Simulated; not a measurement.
# Ag2F6Rb2, PBE: a self-consistent calculation at fixed positions

Program: an electronic-structure code (development build), plane waves with its own PAW datasets. The cell is strained, with displaced atoms. It was generated, and needn't be a real material.

## Input

Lengths are in Å, energies in eV and positions fractional. Keys for the starting density, mixing and convergence are left out.

```yaml
crystal:
  lattice:
    - [-3.110802, 3.065155, 4.144007]
    - [3.037412, -3.013888, 4.05044]
    - [3.1959, 3.098986, -4.105527]
  atoms:
    - { symbol: Ag, position: [0.536803, 0.027388, 0.51798] }
    - { symbol: Ag, position: [0.998425, 0.490845, 0.452282] }
    - { symbol: F, position: [0.734879, 0.235649, 0.508921] }
    - { symbol: F, position: [0.243174, 0.677491, 0.435101] }
    - { symbol: Rb, position: [0.266986, 0.279641, 0.006308] }
    - { symbol: Rb, position: [0.763092, 0.76033, 0.99961] }
    - { symbol: F, position: [0.702947, 0.237264, 0.947552] }
    - { symbol: F, position: [0.256375, 0.315084, 0.472837] }
    - { symbol: F, position: [0.281422, 0.738475, 0.081912] }
    - { symbol: F, position: [0.793127, 0.750342, 0.540144] }
kpoints:
  mp_grid: { grid: [4, 4, 4], shift: [0.0, 0.0, 0.0] }
magnetization:
  spin_polarized: false
scf:
  occupations: { method: fermi_dirac }
  lower_state_search: "off"
hamiltonian:
  pseudopotentials: { kind: paw }
  xc: pbe
basis:
  ecutwfc: 420
```

## Result

- Free energy: -26564.0608 eV per cell, -2656.4061 eV per atom (its zero depends on the PAW datasets)
- Energy extrapolated to zero smearing: -26564.0242 eV per cell
- Valence electrons: 98
- k-points at the start of the run: 36
- Spin: not polarised

Electrons near each atom are the smooth valence density's integral over a sphere (radii in Å: Ag 1.40, F 0.96, Rb 1.40). The spheres may overlap, only waves up to 11 Å⁻¹ are summed, and the values aren't ionic charges.

| Atom | Electrons |
|---|---|
| Ag 1 | 18.98 |
| Ag 2 | 18.55 |
| F 3 | 6.87 |
| F 4 | 6.76 |
| Rb 5 | 7.50 |
| Rb 6 | 7.47 |
| F 7 | 6.74 |
| F 8 | 6.74 |
| F 9 | 6.71 |
| F 10 | 6.70 |

Long-wave Fourier components of the smooth valence density, as the integral over the cell of the density times exp(-iG·r), in electrons:

| h k l | d, Å | Re | Im |
|---|---|---|---|
| 1 0 -1 | 5.003 | 7.43 | 2.45 |
| 1 0 0 | 4.955 | -1.72 | 3.32 |
| 0 1 0 | 4.917 | -5.82 | -3.56 |
| 0 1 -1 | 4.894 | -1.57 | -4.64 |
| 0 0 1 | 4.443 | -30.8 | -5.75 |
| 1 -1 0 | 4.322 | -30.8 | 5.39 |
| 1 1 -1 | 4.096 | 28.7 | -8.48 |
| 1 -1 -1 | 3.115 | 20.9 | -8.74 |
| 1 -1 1 | 3.081 | 26.3 | 1.78 |
| 1 1 -2 | 3.017 | -21.6 | 15.4 |
| 1 1 0 | 3.006 | -21.7 | 14.7 |
| 2 0 -1 | 3.006 | -21.8 | 3.71 |
| 0 2 -1 | 2.942 | -23.5 | 5.20 |
| 1 0 -2 | 2.668 | -3.90 | -3.41 |

This state isn't known to be the ground state.
